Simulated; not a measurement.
# Ni2La4As4, r2SCAN: a self-consistent calculation at fixed positions

Program: an electronic-structure code (development build), plane waves with its own PAW datasets. The cell is a known structure type with other elements put in, at an estimated volume. It was generated, and needn't be a real material.

## Input

Lengths are in Å, energies in eV and positions fractional. Keys for the starting density, mixing and convergence are left out.

```yaml
crystal:
  lattice:
    - [3.367166, 0.0, 0.0]
    - [1.683583, -6.053734, 0.0]
    - [0.0, 0.0, -9.886572]
  atoms:
    - { symbol: Ni, position: [0.1219, 0.7562, 0.0] }
    - { symbol: Ni, position: [0.8781, 0.2438, 0.5] }
    - { symbol: La, position: [0.3944, 0.2112, 0.1526] }
    - { symbol: La, position: [0.6056, 0.7888, 0.6526] }
    - { symbol: La, position: [0.1479, 0.7042, 0.3306] }
    - { symbol: La, position: [0.8521, 0.2958, 0.8306] }
    - { symbol: As, position: [0.4799, 0.0402, 0.4099] }
    - { symbol: As, position: [0.5201, 0.9598, 0.9099] }
    - { symbol: As, position: [0.2795, 0.441, 0.5922] }
    - { symbol: As, position: [0.7205, 0.559, 0.0922] }
kpoints:
  mp_grid: { grid: [6, 3, 2], shift: [0.5, 0.0, 0.0] }
magnetization:
  spin_polarized: false
scf:
  occupations: { method: fermi_dirac }
  lower_state_search: "off"
hamiltonian:
  pseudopotentials: { kind: paw }
  xc: r2scan
basis:
  ecutwfc: 500
```

## Result

- Free energy: -56213.1054 eV per cell, -5621.3105 eV per atom (its zero depends on the PAW datasets)
- Energy extrapolated to zero smearing: -56213.0034 eV per cell
- Valence electrons: 140
- k-points at the start of the run: 18
- Spin: not polarised

Electrons near each atom are the smooth valence density's integral over a sphere (radii in Å: Ni 1.38, La 1.40, As 1.40). The spheres may overlap, only waves up to 11 Å⁻¹ are summed, and the values aren't ionic charges.

| Atom | Electrons |
|---|---|
| Ni 1 | 18.14 |
| Ni 2 | 18.14 |
| La 3 | 8.52 |
| La 4 | 8.52 |
| La 5 | 8.46 |
| La 6 | 8.46 |
| As 7 | 14.68 |
| As 8 | 14.68 |
| As 9 | 14.62 |
| As 10 | 14.62 |

Long-wave Fourier components of the smooth valence density, as its integral over the cell times exp(-iG·r), in electrons:

| h k l | d, Å | Re | Im |
|---|---|---|---|
| 0 1 0 | 6.054 | 1.60 | 0.00 |
| 0 1 1 | 5.163 | 2.33 | 30.3 |
| 0 1 -1 | 5.163 | -2.33 | 30.3 |
| 0 0 2 | 4.943 | 40.7 | -1.65 |
| 0 1 2 | 3.829 | 2.86 | 35.0 |
| 0 1 -2 | 3.829 | 2.86 | -35.0 |
| 1 0 0 | 3.244 | -6.41 | 0.00 |
| 1 1 0 | 3.244 | -6.41 | 0.00 |
| 1 0 1 | 3.082 | -0.27 | 0.19 |
| 1 0 -1 | 3.082 | 0.27 | 0.19 |
| 1 1 1 | 3.082 | 0.27 | -0.19 |
| 1 1 -1 | 3.082 | -0.27 | -0.19 |
| 0 2 0 | 3.027 | -8.48 | 0.00 |
| 0 1 3 | 2.894 | -0.16 | 38.9 |

This state isn't known to be the ground state.
